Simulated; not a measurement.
# SnAuMn, a composed functional: a self-consistent calculation at fixed positions

Program: an electronic-structure code (development build), plane waves with its own PAW datasets. The cell is a crystal's, with a point defect. It was generated, and needn't be a real material.

## Input

Lengths are in Å, energies in eV and positions fractional. Keys for the starting density, mixing and convergence are left out.

```yaml
crystal:
  lattice:
    - [0.003178, 3.187709, 3.161794]
    - [3.207264, 0.064311, 3.100662]
    - [3.294033, 3.213346, -0.022459]
  atoms:
    - { symbol: Sn, position: [0.057036, 0.935158, 0.958709] }
    - { symbol: Au, position: [0.517418, 0.461407, 0.523048] }
    - { symbol: Mn, position: [0.26619, 0.292601, 0.227102], spin: 4.5 }
kpoints:
  mp_grid: { grid: [3, 3, 3], shift: [0, 0, 0] }
magnetization:
  spin_polarized: true
scf:
  occupations: { method: fermi_dirac }
hamiltonian:
  pseudopotentials: { kind: paw }
  xc:
    exchange: pbe
    correlation: pbe
    exx: [{ coeff: 0.342, omega: 0.649 }, { coeff: 0.081 }]
basis:
  ecutwfc: 420
```

## Result

The hybrid ran on the mesh above. Its free energy and density were then corrected to a 5×5×5 mesh, by adding the change that a PBE run showed between the two meshes.

- Free energy: -23078.9129 eV per cell, -7692.9710 eV per atom (its zero depends on the PAW datasets)
- Valence electrons: 48
- k-points at the start of the run: 14
- Spin: collinear
- Total spin moment of the cell: about 4.0 μB

Electrons near each atom are the smooth valence density's integral over a sphere (radii in Å: Sn 1.40, Au 1.40, Mn 1.40). The spheres may overlap, only waves up to 11 Å⁻¹ are summed, and the values aren't ionic charges. The spin moments are the program's own, from other spheres that don't overlap.

| Atom | Electrons | Spin moment, μB |
|---|---|---|
| Sn 1 | 12.37 | -0.11 |
| Au 2 | 17.88 | -0.01 |
| Mn 3 | 14.32 | 3.85 |

Long-wave Fourier components of the smooth valence density, as its integral over the cell times exp(-iG·r), in electrons:

| h k l | d, Å | Re | Im |
|---|---|---|---|
| 0 0 1 | 3.728 | -2.71 | -6.97 |
| 1 1 1 | 3.695 | -2.00 | 14.2 |
| 1 0 0 | 3.691 | -5.82 | -13.3 |
| 0 1 0 | 3.597 | -7.56 | -10.4 |
| 0 1 1 | 3.247 | 8.55 | 7.96 |
| 1 0 1 | 3.167 | 9.68 | -4.43 |
| 1 1 0 | 3.142 | 10.6 | 5.93 |
| 1 1 2 | 2.300 | 22.4 | 1.29 |
| 1 0 -1 | 2.288 | 22.0 | -5.34 |
| 2 1 1 | 2.245 | 22.5 | -4.04 |
| 1 -1 0 | 2.236 | 20.4 | -5.64 |
| 1 2 1 | 2.229 | 19.9 | 1.88 |
| 0 1 -1 | 2.216 | 21.0 | 0.70 |
| 0 1 2 | 1.975 | -3.91 | 11.9 |

This state isn't known to be the ground state.
